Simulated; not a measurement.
# LuO6RuSr2, r2SCAN: a self-consistent calculation at fixed positions

Program: an electronic-structure code (development build), plane waves with its own PAW datasets. The cell is a known structure type with other elements put in, at an estimated volume. It was generated, and needn't be a real material.

## Input

Lengths are in Å, energies in eV and positions fractional. Keys for the starting density, mixing and convergence are left out.

```yaml
crystal:
  lattice:
    - [0.0, 4.065201, 4.065201]
    - [4.065201, 0.0, 4.065201]
    - [4.065201, 4.065201, 0.0]
  atoms:
    - { symbol: Lu, position: [0.0, 0.0, 0.0] }
    - { symbol: O, position: [0.7369, 0.2631, 0.2631] }
    - { symbol: O, position: [0.2631, 0.7369, 0.2631] }
    - { symbol: O, position: [0.2631, 0.7369, 0.7369] }
    - { symbol: O, position: [0.7369, 0.2631, 0.7369] }
    - { symbol: O, position: [0.2631, 0.2631, 0.7369] }
    - { symbol: O, position: [0.7369, 0.7369, 0.2631] }
    - { symbol: Ru, position: [0.5, 0.5, 0.5] }
    - { symbol: Sr, position: [0.25, 0.25, 0.25] }
    - { symbol: Sr, position: [0.75, 0.75, 0.75] }
kpoints:
  mp_grid: { grid: [4, 4, 4], shift: [0.0, 0.0, 0.0] }
magnetization:
  spin_polarized: false
scf:
  occupations: { method: fermi_dirac, width: 0.1422 }
  lower_state_search: "off"
hamiltonian:
  pseudopotentials: { kind: paw }
  xc: r2scan
basis:
  ecutwfc: 500
```

## Result

- Free energy: -31167.0971 eV per cell, -3116.7097 eV per atom (its zero depends on the PAW datasets)
- Energy extrapolated to zero smearing: -31166.9018 eV per cell
- Valence electrons: 97
- k-points at the start of the run: 8
- Spin: not polarised

Electrons near each atom are the smooth valence density's integral over a sphere (radii in Å: Lu 1.40, O 0.95, Ru 1.40, Sr 1.40). The spheres may overlap, only waves up to 11 Å⁻¹ are summed, and the values aren't ionic charges.

| Atom | Electrons |
|---|---|
| Lu 1 | 23.42 |
| O 2 | 5.75 |
| O 3 | 5.75 |
| O 4 | 5.75 |
| O 5 | 5.75 |
| O 6 | 5.75 |
| O 7 | 5.75 |
| Ru 8 | 16.15 |
| Sr 9 | 7.97 |
| Sr 10 | 7.97 |

Long-wave Fourier components of the smooth valence density, as the integral over the cell of the density times exp(-iG·r), in electrons:

| h k l | d, Å | Re | Im |
|---|---|---|---|
| 0 0 1 | 4.694 | 5.72 | 0.00 |
| 0 1 0 | 4.694 | 5.72 | 0.00 |
| 1 0 0 | 4.694 | 5.72 | 0.00 |
| 1 1 1 | 4.694 | 5.72 | 0.00 |
| 0 1 1 | 4.065 | 29.8 | 0.00 |
| 1 0 1 | 4.065 | 29.8 | 0.00 |
| 1 1 0 | 4.065 | 29.8 | 0.00 |
| 0 1 -1 | 2.874 | 26.0 | 0.00 |
| 1 0 -1 | 2.874 | 26.0 | 0.00 |
| 1 1 2 | 2.874 | 26.0 | 0.00 |
| 1 2 1 | 2.874 | 26.0 | 0.00 |
| 1 -1 0 | 2.874 | 26.0 | 0.00 |
| 2 1 1 | 2.874 | 26.0 | 0.00 |
| 0 1 2 | 2.451 | 8.07 | 0.00 |

This state isn't known to be the ground state.
